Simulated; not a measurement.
# Pt2Sn2Hf2, a composed functional: a self-consistent calculation at fixed positions

Program: an electronic-structure code (development build), plane waves with its own PAW datasets. The cell is a known structure type with other elements put in, at an estimated volume, with no exact symmetry. It was generated, and needn't be a real material.

## Input

Lengths are in Å, energies in eV and positions fractional. Keys for the starting density, mixing and convergence are left out.

```yaml
crystal:
  lattice:
    - [-3.12661728, 0.04281241, 3.02354789]
    - [3.32972669, -0.1359373, 3.2266573]
    - [-0.17874971, 6.41352152, -0.0931249]
  atoms:
    - { symbol: Pt, position: [0.018104, 0.988784, 0.496784] }
    - { symbol: Pt, position: [0.486546, 0.492559, 0.00089] }
    - { symbol: Sn, position: [0.00952, 0.987411, 0.00453] }
    - { symbol: Sn, position: [0.494485, 0.490917, 0.503233] }
    - { symbol: Hf, position: [0.964719, 0.504981, 0.225189] }
    - { symbol: Hf, position: [0.478232, 0.995035, 0.745284] }
kpoints:
  mp_grid: { grid: [4, 4, 3], shift: [0.5, 0.0, 0.5] }
magnetization:
  spin_polarized: false
scf:
  occupations: { method: fermi_dirac }
  lower_state_search: "off"
hamiltonian:
  pseudopotentials: { kind: paw }
  xc:
    exchange: { pbe: { weight: 1.0, kappa: 0.809, mu: 0.2779 } }
    correlation: pbe
basis:
  ecutwfc: 420
```

## Result

- Free energy: -68973.2776 eV per cell, -11495.5463 eV per atom (its zero depends on the PAW datasets)
- Energy extrapolated to zero smearing: -68973.2190 eV per cell
- Valence electrons: 116
- k-points at the start of the run: 24
- Spin: not polarised

Electrons near each atom are the smooth valence density's integral over a sphere (radii in Å: Pt 1.40, Sn 1.40, Hf 1.40). The spheres may overlap, only waves up to 11 Å⁻¹ are summed, and the values aren't ionic charges.

| Atom | Electrons |
|---|---|
| Pt 1 | 17.01 |
| Pt 2 | 17.10 |
| Sn 3 | 12.57 |
| Sn 4 | 12.47 |
| Hf 5 | 24.28 |
| Hf 6 | 24.24 |

Long-wave Fourier components of the smooth valence density, as the integral over the cell of the density times exp(-iG·r), in electrons:

| h k l | d, Å | Re | Im |
|---|---|---|---|
| 0 0 1 | 6.404 | 2.95 | -0.24 |
| 0 1 0 | 4.628 | -0.03 | 1.93 |
| 1 0 0 | 4.347 | -0.36 | -2.01 |
| 0 1 -1 | 3.860 | -10.4 | -39.1 |
| 0 1 1 | 3.651 | -9.98 | 37.8 |
| 1 0 1 | 3.627 | 4.06 | -37.5 |
| 1 0 -1 | 3.567 | -9.52 | 38.9 |
| 1 -1 0 | 3.220 | 4.42 | -9.63 |
| 0 0 2 | 3.202 | 4.84 | -7.20 |
| 1 1 0 | 3.119 | 4.16 | -4.48 |
| 1 -1 1 | 2.941 | -4.46 | -0.16 |
| 1 1 -1 | 2.835 | -1.78 | 1.42 |
| 1 -1 -1 | 2.816 | 0.51 | 1.71 |
| 1 1 1 | 2.775 | -2.38 | 0.24 |

This state isn't known to be the ground state.
